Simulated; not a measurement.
# KCl, r2SCAN: a self-consistent calculation at fixed positions

Program: an electronic-structure code (development build), plane waves with its own PAW datasets. The cell matches entry 1011127 of the Crystallography Open Database, at 0.971 times its volume per atom.

## Input

Lengths are in Å, energies in eV and positions fractional. Keys for the starting density, mixing and convergence are left out.

```yaml
crystal:
  lattice:
    - [0.0, 3.10787598, 3.10787598]
    - [3.10787598, 0.0, 3.10787598]
    - [3.10787598, 3.10787598, 0.0]
  atoms:
    - { symbol: K, position: [0.0, 0.0, 0.0] }
    - { symbol: Cl, position: [0.5, 0.5, 0.5] }
kpoints:
  mp_grid: { grid: [5, 5, 5], shift: [0.0, 0.0, 0.0] }
magnetization:
  spin_polarized: false
scf:
  occupations: { method: cold, width: 0.2224 }
  lower_state_search: "off"
hamiltonian:
  pseudopotentials: { kind: paw }
  xc: r2scan
basis:
  ecutwfc: 500
```

## Result

- Free energy: -2630.4678 eV per cell, -1315.2339 eV per atom (its zero depends on the PAW datasets)
- Energy extrapolated to zero smearing: -2630.4678 eV per cell
- Valence electrons: 16
- k-points at the start of the run: 10
- Spin: not polarised

Electrons near each atom are the smooth valence density's integral over a sphere (radii in Å: K 1.40, Cl 1.28). The spheres may overlap, only waves up to 11 Å⁻¹ are summed, and the values aren't ionic charges.

| Atom | Electrons |
|---|---|
| K 1 | 7.84 |
| Cl 2 | 6.25 |

Long-wave Fourier components of the smooth valence density, as its integral over the cell times exp(-iG·r), in electrons:

| h k l | d, Å | Re | Im |
|---|---|---|---|
| 0 1 0 | 3.589 | 1.38 | 0.00 |
| 1 0 0 | 3.589 | 1.38 | 0.00 |
| 0 0 1 | 3.589 | 1.38 | 0.00 |
| 1 1 1 | 3.589 | 1.38 | 0.00 |
| 0 1 1 | 3.108 | 8.98 | 0.00 |
| 1 0 1 | 3.108 | 8.98 | 0.00 |
| 1 1 0 | 3.108 | 8.98 | 0.00 |
| 1 -1 0 | 2.198 | 5.30 | 0.00 |
| 0 1 -1 | 2.198 | 5.30 | 0.00 |
| 1 0 -1 | 2.198 | 5.30 | 0.00 |
| 1 2 1 | 2.198 | 5.30 | 0.00 |
| 2 1 1 | 2.198 | 5.30 | 0.00 |
| 1 1 2 | 2.198 | 5.30 | 0.00 |
| 0 2 1 | 1.874 | 1.55 | 0.00 |

This state isn't known to be the ground state.
